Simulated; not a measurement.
# Ba2Ti2O6, PBE +U: a self-consistent calculation at fixed positions

Program: an electronic-structure code (development build), plane waves with its own PAW datasets. The cell matches entry 9014774 of the Crystallography Open Database, at 0.983 times its volume per atom.

## Input

Lengths are in Å, energies in eV and positions fractional. Keys for the starting density, mixing and convergence are left out.

```yaml
crystal:
  lattice:
    - [-3.96687358, -2.81807097, 2.82453329]
    - [-3.96687358, 2.81807097, -2.82453329]
    - [0.0, 2.81807097, 2.82453329]
  atoms:
    - { symbol: Ba, position: [0.0, 0.0, 0.0] }
    - { symbol: Ba, position: [0.5, 0.5, 0.0] }
    - { symbol: Ti, position: [0.005, 0.495, 0.51] }
    - { symbol: Ti, position: [0.505, 0.995, 0.51] }
    - { symbol: O, position: [0.245, 0.755, 0.49] }
    - { symbol: O, position: [0.745, 0.255, 0.49] }
    - { symbol: O, position: [0.242, 0.258, 0.49] }
    - { symbol: O, position: [0.742, 0.758, 0.49] }
    - { symbol: O, position: [0.495, 0.005, 0.984] }
    - { symbol: O, position: [0.995, 0.505, 0.984] }
kpoints:
  mp_grid: { grid: [3, 3, 5], shift: [0.5, 0.5, 0.5] }
magnetization:
  spin_polarized: true
scf:
  occupations: { method: fermi_dirac }
hamiltonian:
  pseudopotentials: { kind: paw }
  xc: pbe
  hubbard: { projectors: atomic, sites: [{ species: Ti, l: d, u_eff: 5.99 }] }
basis:
  ecutwfc: 420
```

## Result

- Free energy: -20305.5748 eV per cell, -2030.5575 eV per atom (its zero depends on the PAW datasets)
- Energy extrapolated to zero smearing: -20305.5748 eV per cell
- Valence electrons: 80
- k-points at the start of the run: 16
- Spin: collinear, with every site's spin moment under 0.01 μB

Electrons near each atom are the smooth valence density's integral over a sphere (radii in Å: Ba 1.40, Ti 1.40, O 0.95). The spheres may overlap, only waves up to 11 Å⁻¹ are summed, and the values aren't ionic charges.

| Atom | Electrons |
|---|---|
| Ba 1 | 7.47 |
| Ba 2 | 7.47 |
| Ti 3 | 11.79 |
| Ti 4 | 11.79 |
| O 5 | 5.74 |
| O 6 | 5.74 |
| O 7 | 5.74 |
| O 8 | 5.74 |
| O 9 | 5.74 |
| O 10 | 5.74 |

Long-wave Fourier components of the smooth valence density, as its integral over the cell times exp(-iG·r), in electrons:

| h k l | d, Å | Re | Im |
|---|---|---|---|
| 1 -1 0 | 3.990 | -16.9 | 0.85 |
| 0 0 1 | 3.990 | -16.9 | 0.85 |
| 1 1 0 | 3.967 | -16.9 | 0.00 |
| 1 -1 1 | 2.825 | 11.0 | -3.52 |
| 1 -1 -1 | 2.818 | 10.9 | 0.00 |
| 0 2 0 | 2.813 | 10.9 | 1.76 |
| 1 1 1 | 2.813 | 10.9 | -1.76 |
| 1 1 -1 | 2.813 | 10.9 | 1.76 |
| 2 0 0 | 2.813 | 10.9 | -1.76 |
| 0 2 -1 | 2.301 | 13.9 | -4.75 |
| 2 0 1 | 2.301 | 13.9 | 4.75 |
| 0 2 1 | 2.297 | 14.1 | 0.00 |
| 2 0 -1 | 2.297 | 14.1 | 0.00 |
| 2 -2 0 | 1.995 | 29.3 | 1.59 |

This state isn't known to be the ground state.
